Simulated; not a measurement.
# SrBi2C6, r2SCAN: a self-consistent calculation at fixed positions

Program: an electronic-structure code (development build), plane waves with its own PAW datasets. The cell is a known structure type with other elements put in, at an estimated volume. It was generated, and needn't be a real material.

## Input

Lengths are in Å, energies in eV and positions fractional. Keys for the starting density, mixing and convergence are left out.

```yaml
crystal:
  lattice:
    - [2.750271, 4.763608, 0.0]
    - [-2.750271, 4.763608, 0.0]
    - [0.0, 0.0, 5.301392]
  atoms:
    - { symbol: Sr, position: [0.0, 0.0, 0.0] }
    - { symbol: Bi, position: [0.33333, 0.33334, 0.5] }
    - { symbol: Bi, position: [0.66667, 0.66666, 0.5] }
    - { symbol: C, position: [0.6278, 0.3722, 0.2764] }
    - { symbol: C, position: [0.0, 0.6278, 0.2764] }
    - { symbol: C, position: [0.3722, 0.0, 0.2764] }
    - { symbol: C, position: [0.0, 0.3722, 0.7236] }
    - { symbol: C, position: [0.3722, 0.6278, 0.7236] }
    - { symbol: C, position: [0.6278, 0.0, 0.7236] }
kpoints:
  mp_grid: { grid: [4, 4, 4], shift: [0.0, 0.0, 0.5] }
magnetization:
  spin_polarized: false
scf:
  occupations: { method: fermi_dirac, width: 0.0169 }
  lower_state_search: "off"
hamiltonian:
  pseudopotentials: { kind: paw }
  xc: r2scan
basis:
  ecutwfc: 500
```

## Result

- Free energy: -29855.4967 eV per cell, -3317.2774 eV per atom (its zero depends on the PAW datasets)
- Energy extrapolated to zero smearing: -29855.4907 eV per cell
- Valence electrons: 64
- k-points at the start of the run: 10
- Spin: not polarised

Electrons near each atom are the smooth valence density's integral over a sphere (radii in Å: Sr 1.40, Bi 1.40, C 1.06). The spheres may overlap, only waves up to 11 Å⁻¹ are summed, and the values aren't ionic charges.

| Atom | Electrons |
|---|---|
| Sr 1 | 8.24 |
| Bi 2 | 13.74 |
| Bi 3 | 13.74 |
| C 4 | 3.60 |
| C 5 | 3.60 |
| C 6 | 3.60 |
| C 7 | 3.60 |
| C 8 | 3.60 |
| C 9 | 3.60 |

Long-wave Fourier components of the smooth valence density, as its integral over the cell times exp(-iG·r), in electrons:

| h k l | d, Å | Re | Im |
|---|---|---|---|
| 0 0 1 | 5.301 | -19.3 | 0.00 |
| 0 1 0 | 4.764 | -6.59 | 0.00 |
| 1 0 0 | 4.764 | -6.59 | 0.00 |
| 1 1 0 | 4.764 | -6.59 | 0.00 |
| 0 1 1 | 3.543 | 15.0 | 0.00 |
| 0 1 -1 | 3.543 | 15.0 | 0.00 |
| 1 0 1 | 3.543 | 15.0 | 0.00 |
| 1 0 -1 | 3.543 | 15.0 | 0.00 |
| 1 1 1 | 3.543 | 15.0 | 0.00 |
| 1 1 -1 | 3.543 | 15.0 | 0.00 |
| 1 2 0 | 2.750 | 12.5 | 0.00 |
| 1 -1 0 | 2.750 | 12.5 | 0.00 |
| 2 1 0 | 2.750 | 12.5 | 0.00 |
| 0 0 2 | 2.651 | 6.39 | 0.00 |

This state isn't known to be the ground state.
